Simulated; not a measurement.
# KAg2As2, HSE06 with spin-orbit coupling: a self-consistent calculation at fixed positions

Program: an electronic-structure code (development build), plane waves with its own PAW datasets. The cell is a known structure type with other elements put in, then strained and with its atoms displaced. It was generated, and needn't be a real material.

## Input

Lengths are in Å, energies in eV and positions fractional. Keys for the starting density, mixing and convergence are left out.

```yaml
crystal:
  lattice:
    - [0.019571, 4.751402, -0.009528]
    - [4.584042, 0.019571, -0.032391]
    - [2.340046, 2.396735, -5.648648]
  atoms:
    - { symbol: K, position: [0.013188, 0.990472, 0.964916] }
    - { symbol: Ag, position: [0.698497, 0.29851, 0.497218] }
    - { symbol: Ag, position: [0.296675, 0.751961, 0.447306] }
    - { symbol: As, position: [0.36017, 0.345336, 0.193353] }
    - { symbol: As, position: [0.588119, 0.648237, 0.772069] }
kpoints:
  mp_grid: { grid: [3, 3, 2], shift: [0, 0, 0] }
magnetization:
  noncollinear: true
  spin_orbit: true
scf:
  occupations: { method: methfessel_paxton, width: 0.1786 }
hamiltonian:
  pseudopotentials: { kind: paw_fr }
  xc: hse06
basis:
  ecutwfc: 420
```

## Result

The hybrid ran on the mesh above. Its free energy and density were then corrected to a 4×4×3 mesh, by adding the change that a PBE run showed between the two meshes.

- Free energy: -26437.9792 eV per cell, -5287.5958 eV per atom (its zero depends on the PAW datasets)
- Valence electrons: 77
- k-points at the start of the run: 10
- Spin: spinor wavefunctions, with every site's spin moment under 0.01 μB

Electrons near each atom are the smooth valence density's integral over a sphere (radii in Å: K 1.40, Ag 1.40, As 1.40). The spheres may overlap, only waves up to 11 Å⁻¹ are summed, and the values aren't ionic charges.

| Atom | Electrons |
|---|---|
| K 1 | 7.86 |
| Ag 2 | 17.99 |
| Ag 3 | 18.01 |
| As 4 | 13.99 |
| As 5 | 13.97 |

Long-wave Fourier components of the smooth valence density, as its integral over the cell times exp(-iG·r), in electrons:

| h k l | d, Å | Re | Im |
|---|---|---|---|
| 0 0 1 | 5.627 | -19.0 | -3.42 |
| 1 0 1 | 4.383 | -8.19 | -3.58 |
| 1 0 0 | 4.371 | -21.0 | -3.65 |
| 0 1 1 | 4.266 | -6.93 | -0.95 |
| 0 1 0 | 4.225 | -12.0 | 0.82 |
| 1 1 1 | 3.313 | -2.51 | 5.98 |
| 1 -1 0 | 3.285 | 1.92 | -2.04 |
| 1 0 2 | 2.950 | 11.3 | 4.38 |
| 1 0 -1 | 2.939 | 24.8 | -2.77 |
| 0 1 2 | 2.923 | -4.13 | 0.85 |
| 0 1 -1 | 2.884 | 17.2 | -1.81 |
| 1 1 2 | 2.871 | 38.1 | 11.1 |
| 1 -1 -1 | 2.846 | 33.3 | -1.39 |
| 1 1 0 | 2.839 | 26.7 | -3.89 |

This state isn't known to be the ground state.
